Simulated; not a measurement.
# P2, PBEsol: a self-consistent calculation at fixed positions

Program: an electronic-structure code (development build), plane waves with its own PAW datasets. The cell is a known structure type with other elements put in, then strained and with its atoms displaced. It was generated, and needn't be a real material.

## Input

Lengths are in Å, energies in eV and positions fractional. Keys for the starting density, mixing and convergence are left out.

```yaml
crystal:
  lattice:
    - [0.000528, -0.010036, 2.843963]
    - [2.64596, -2.578377, 1.431664]
    - [2.622506, 2.55545, -1.430697]
  atoms:
    - { symbol: P, position: [0.01595, 0.043761, 0.010232] }
    - { symbol: P, position: [0.773903, 0.506492, 0.548798] }
kpoints:
  mp_grid: { grid: [7, 5, 5], shift: [0.5, 0.0, 0.0] }
magnetization:
  spin_polarized: false
scf:
  occupations: { method: cold, width: 0.1895 }
  lower_state_search: "off"
hamiltonian:
  pseudopotentials: { kind: paw }
  xc: pbesol
basis:
  ecutwfc: 420
```

## Result

- Free energy: -1478.9383 eV per cell, -739.4692 eV per atom (its zero depends on the PAW datasets)
- Energy extrapolated to zero smearing: -1478.9382 eV per cell
- Valence electrons: 10
- k-points at the start of the run: 88
- Spin: not polarised

Electrons near each atom are the smooth valence density's integral over a sphere (radii in Å: P 1.39). The spheres may overlap, only waves up to 11 Å⁻¹ are summed, and the values aren't ionic charges.

| Atom | Electrons |
|---|---|
| P 1 | 4.11 |
| P 2 | 4.11 |

Long-wave Fourier components of the smooth valence density, as its integral over the cell times exp(-iG·r), in electrons:

| h k l | d, Å | Re | Im |
|---|---|---|---|
| 0 1 0 | 3.689 | -0.09 | -0.56 |
| 0 0 1 | 3.657 | 0.11 | 0.57 |
| 0 1 1 | 2.634 | 2.21 | -0.79 |
| 0 1 -1 | 2.562 | 2.08 | 0.06 |
| 1 1 0 | 2.503 | 0.74 | -1.34 |
| 1 0 -1 | 2.502 | 1.15 | -1.02 |
| 1 1 -1 | 2.494 | 0.83 | 0.68 |
| 1 0 0 | 2.479 | 1.09 | 0.84 |
| 0 2 0 | 1.845 | 0.17 | -0.06 |
| 0 0 2 | 1.829 | 0.14 | -0.05 |
| 1 -1 -1 | 1.809 | 0.04 | 0.07 |
| 1 1 1 | 1.802 | 0.06 | 0.02 |
| 1 2 -1 | 1.800 | 0.03 | -0.05 |
| 1 1 -2 | 1.792 | 0.03 | -0.03 |

This state isn't known to be the ground state.
